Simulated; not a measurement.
# Li, PBE: a self-consistent calculation at fixed positions

Program: an electronic-structure code (development build), plane waves with its own PAW datasets. The system is an isolated atom, molecule or cluster in a periodic box.

## Input

Lengths are in Å, energies in eV and positions fractional. Keys for the starting density, mixing and convergence are left out.

```yaml
crystal:
  lattice:
    - [8.870522, 0.0, 0.0]
    - [0.0, 9.31978, 0.0]
    - [0.0, 0.0, 5.634544]
  atoms:
    - { symbol: Li, position: [0.221327, 0.771633, 0.054591] }
kpoints:
  mp_grid: { grid: [1, 1, 1], shift: [0.0, 0.0, 0.0] }
magnetization:
  spin_polarized: false
scf:
  occupations: { method: fermi_dirac }
  lower_state_search: "off"
hamiltonian:
  pseudopotentials: { kind: paw }
  xc: pbe
basis:
  ecutwfc: 420
```

## Result

- Free energy: -203.2807 eV per cell, -203.2807 eV per atom (its zero depends on the PAW datasets)
- Energy extrapolated to zero smearing: -203.2114 eV per cell
- Valence electrons: 3
- k-points at the start of the run: 1
- Spin: not polarised

Electrons near each atom are the smooth valence density's integral over a sphere (radii in Å: Li 1.40). The spheres may overlap, only waves up to 11 Å⁻¹ are summed, and the values aren't ionic charges.

| Atom | Electrons |
|---|---|
| Li 1 | 2.17 |

Long-wave Fourier components of the smooth valence density, as its integral over the cell times exp(-iG·r), in electrons:

| h k l | d, Å | Re | Im |
|---|---|---|---|
| 0 1 0 | 9.320 | 0.36 | 2.62 |
| 1 0 0 | 8.870 | 0.47 | -2.57 |
| 1 1 0 | 6.425 | 2.38 | 0.10 |
| 1 -1 0 | 6.425 | -2.27 | -0.74 |
| 0 0 1 | 5.635 | 2.02 | -0.72 |
| 0 1 1 | 4.822 | 0.95 | 1.83 |
| 0 1 -1 | 4.822 | -0.42 | 2.01 |
| 1 0 1 | 4.756 | -0.33 | -2.02 |
| 1 0 -1 | 4.756 | 1.02 | -1.78 |
| 0 2 0 | 4.660 | -2.05 | 0.57 |
| 2 0 0 | 4.435 | -1.95 | -0.73 |
| 1 1 1 | 4.236 | 1.89 | -0.58 |
| 1 1 -1 | 4.236 | 1.83 | 0.75 |
| 1 -1 1 | 4.236 | -1.98 | 0.05 |

This state isn't known to be the ground state.
